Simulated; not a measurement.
# GeBr3Mn, r2SCAN: a self-consistent calculation at fixed positions

Program: an electronic-structure code (development build), plane waves with its own PAW datasets. The cell is a known structure type with other elements put in, then strained and with its atoms displaced. It was generated, and needn't be a real material.

## Input

Lengths are in Å, energies in eV and positions fractional. Keys for the starting density, mixing and convergence are left out.

```yaml
crystal:
  lattice:
    - [5.549733, -0.075652, 0.038435]
    - [-0.075652, 5.702506, -0.031294]
    - [0.038435, -0.031294, 5.614839]
  atoms:
    - { symbol: Ge, position: [0.505591, 0.506542, 0.487826] }
    - { symbol: Br, position: [0.990227, 0.460764, 0.534365] }
    - { symbol: Br, position: [0.526516, 0.977783, 0.473165] }
    - { symbol: Br, position: [0.511236, 0.496881, 0.978618] }
    - { symbol: Mn, position: [0.972742, 0.986048, 0.993612] }
kpoints:
  mp_grid: { grid: [3, 3, 3], shift: [0.0, 0.5, 0.0] }
magnetization:
  spin_polarized: false
scf:
  occupations: { method: fermi_dirac }
  lower_state_search: "off"
hamiltonian:
  pseudopotentials: { kind: paw }
  xc: r2scan
basis:
  ecutwfc: 500
```

## Result

- Free energy: -16581.1642 eV per cell, -3316.2328 eV per atom (its zero depends on the PAW datasets)
- Energy extrapolated to zero smearing: -16581.1347 eV per cell
- Valence electrons: 50
- k-points at the start of the run: 14
- Spin: not polarised

Electrons near each atom are the smooth valence density's integral over a sphere (radii in Å: Ge 1.40, Br 1.40, Mn 1.40). The spheres may overlap, only waves up to 11 Å⁻¹ are summed, and the values aren't ionic charges.

| Atom | Electrons |
|---|---|
| Ge 1 | 12.38 |
| Br 2 | 6.04 |
| Br 3 | 6.04 |
| Br 4 | 6.02 |
| Mn 5 | 13.58 |

Long-wave Fourier components of the smooth valence density, as its integral over the cell times exp(-iG·r), in electrons:

| h k l | d, Å | Re | Im |
|---|---|---|---|
| 0 1 0 | 5.701 | -4.53 | 0.95 |
| 0 0 1 | 5.614 | -4.36 | 0.58 |
| 1 0 0 | 5.548 | -4.61 | 4.29 |
| 1 -1 0 | 4.030 | 18.6 | 2.81 |
| 0 1 -1 | 4.022 | 17.9 | 1.82 |
| 0 1 1 | 3.979 | 18.5 | 0.06 |
| 1 0 1 | 3.973 | 18.1 | 3.34 |
| 1 1 0 | 3.924 | 18.1 | 0.84 |
| 1 0 -1 | 3.920 | 18.1 | -1.33 |
| 1 -1 1 | 3.301 | 10.7 | -1.09 |
| 1 -1 -1 | 3.247 | 10.3 | -0.94 |
| 1 1 1 | 3.219 | 10.1 | 4.20 |
| 1 1 -1 | 3.213 | 9.90 | 4.24 |
| 0 2 0 | 2.850 | 26.5 | 3.08 |

This state isn't known to be the ground state.
